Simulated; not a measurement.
# Bi2F6Os2, B3LYP: a self-consistent calculation at fixed positions

Program: an electronic-structure code (development build), plane waves with its own PAW datasets. The cell is a known structure type with other elements put in, then strained and with its atoms displaced. It was generated, and needn't be a real material.

## Input

Lengths are in Å, energies in eV and positions fractional. Keys for the starting density, mixing and convergence are left out.

```yaml
crystal:
  lattice:
    - [2.988555, 5.088158, 0.017258]
    - [-2.596666, 4.861901, 0.01062]
    - [-0.124275, -3.301278, 5.228104]
  atoms:
    - { symbol: Bi, position: [0.338677, 0.347432, 0.05618] }
    - { symbol: Bi, position: [0.646761, 0.672777, 0.986465] }
    - { symbol: F, position: [0.526152, 0.930086, 0.752249] }
    - { symbol: F, position: [0.313373, 0.572803, 0.804038] }
    - { symbol: F, position: [0.93425, 0.285088, 0.76164] }
    - { symbol: F, position: [0.439276, 0.079203, 0.234032] }
    - { symbol: F, position: [0.690009, 0.470472, 0.231298] }
    - { symbol: F, position: [0.073206, 0.686762, 0.235388] }
    - { symbol: Os, position: [0.158678, 0.1581, 0.449804] }
    - { symbol: Os, position: [0.851018, 0.867861, 0.563925] }
kpoints:
  mp_grid: { grid: [2, 2, 2], shift: [0, 0, 0] }
magnetization:
  spin_polarized: false
scf:
  occupations: { method: fermi_dirac }
hamiltonian:
  pseudopotentials: { kind: paw }
  xc: b3lyp
basis:
  ecutwfc: 420
```

## Result

The hybrid ran on the mesh above. Its free energy and density were then corrected to a 4×4×4 mesh, by adding the change that a BLYP run showed between the two meshes.

- Free energy: -52463.0448 eV per cell, -5246.3045 eV per atom (its zero depends on the PAW datasets)
- Valence electrons: 104
- k-points at the start of the run: 8
- Spin: not polarised

Electrons near each atom are the smooth valence density's integral over a sphere (radii in Å: Bi 1.40, F 0.96, Os 1.40). The spheres may overlap, only waves up to 11 Å⁻¹ are summed, and the values aren't ionic charges.

| Atom | Electrons |
|---|---|
| Bi 1 | 13.21 |
| Bi 2 | 13.12 |
| F 3 | 6.80 |
| F 4 | 6.84 |
| F 5 | 6.77 |
| F 6 | 6.90 |
| F 7 | 6.82 |
| F 8 | 6.85 |
| Os 9 | 14.39 |
| Os 10 | 14.41 |

Long-wave Fourier components of the smooth valence density, as its integral over the cell times exp(-iG·r), in electrons:

| h k l | d, Å | Re | Im |
|---|---|---|---|
| 0 0 1 | 5.237 | 2.59 | -2.18 |
| 1 0 0 | 4.800 | -3.56 | -2.56 |
| 1 1 -1 | 4.725 | -1.81 | -3.76 |
| 0 1 0 | 4.505 | -0.61 | 0.50 |
| 1 0 -1 | 4.229 | -16.8 | -2.56 |
| 1 1 0 | 4.207 | -18.1 | -0.95 |
| 0 1 -1 | 4.032 | -18.0 | -1.52 |
| 1 0 1 | 3.104 | -25.6 | 0.56 |
| 1 1 -2 | 3.072 | -23.2 | -3.00 |
| 0 1 1 | 3.016 | -25.9 | 6.24 |
| 2 1 -1 | 2.950 | 16.1 | 0.64 |
| 1 -1 0 | 2.786 | 17.3 | 2.28 |
| 1 2 -1 | 2.750 | 17.7 | -0.44 |
| 1 1 1 | 2.662 | 2.27 | 2.90 |

This state isn't known to be the ground state.
